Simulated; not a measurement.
# Sb2Pt2, PBE: a self-consistent calculation at fixed positions

Program: an electronic-structure code (development build), plane waves with its own PAW datasets. The cell is a known structure type with other elements put in, then strained and with its atoms displaced. It was generated, and needn't be a real material.

## Input

Lengths are in Å, energies in eV and positions fractional. Keys for the starting density, mixing and convergence are left out.

```yaml
crystal:
  lattice:
    - [4.100974, 0.013506, 0.026116]
    - [-2.03879, 3.533689, -0.022217]
    - [0.034634, -0.014025, 5.355236]
  atoms:
    - { symbol: Sb, position: [0.330066, 0.671829, 0.259668] }
    - { symbol: Sb, position: [0.712934, 0.356607, 0.757766] }
    - { symbol: Pt, position: [0.018624, 0.017046, 0.003411] }
    - { symbol: Pt, position: [0.976114, 0.992496, 0.495187] }
kpoints:
  mp_grid: { grid: [5, 5, 4], shift: [0.5, 0.5, 0.5] }
magnetization:
  spin_polarized: false
scf:
  occupations: { method: fermi_dirac }
  lower_state_search: "off"
hamiltonian:
  pseudopotentials: { kind: paw }
  xc: pbe
basis:
  ecutwfc: 420
```

## Result

- Free energy: -38016.1336 eV per cell, -9504.0334 eV per atom (its zero depends on the PAW datasets)
- Energy extrapolated to zero smearing: -38016.1089 eV per cell
- Valence electrons: 66
- k-points at the start of the run: 50
- Spin: not polarised

Electrons near each atom are the smooth valence density's integral over a sphere (radii in Å: Sb 1.40, Pt 1.40). The spheres may overlap, only waves up to 11 Å⁻¹ are summed, and the values aren't ionic charges.

| Atom | Electrons |
|---|---|
| Sb 1 | 13.28 |
| Sb 2 | 13.27 |
| Pt 3 | 17.27 |
| Pt 4 | 17.31 |

Long-wave Fourier components of the smooth valence density, as its integral over the cell times exp(-iG·r), in electrons:

| h k l | d, Å | Re | Im |
|---|---|---|---|
| 0 0 1 | 5.355 | -0.14 | -0.78 |
| 1 0 0 | 3.559 | 17.5 | 1.40 |
| 0 1 0 | 3.540 | 13.8 | 0.24 |
| 1 -1 0 | 3.538 | 13.1 | 1.69 |
| 1 0 1 | 2.976 | -16.0 | -0.37 |
| 1 -1 1 | 2.971 | 14.3 | -3.20 |
| 0 1 -1 | 2.960 | -14.6 | -0.61 |
| 1 0 -1 | 2.952 | 16.3 | -3.62 |
| 0 1 1 | 2.946 | 14.4 | -4.30 |
| 1 -1 -1 | 2.934 | -14.0 | -0.79 |
| 0 0 2 | 2.677 | 3.54 | 1.93 |
| 1 -1 2 | 2.149 | 21.5 | -0.32 |
| 1 0 2 | 2.148 | 18.7 | -0.77 |
| 0 1 -2 | 2.141 | 21.3 | -0.41 |

This state isn't known to be the ground state.
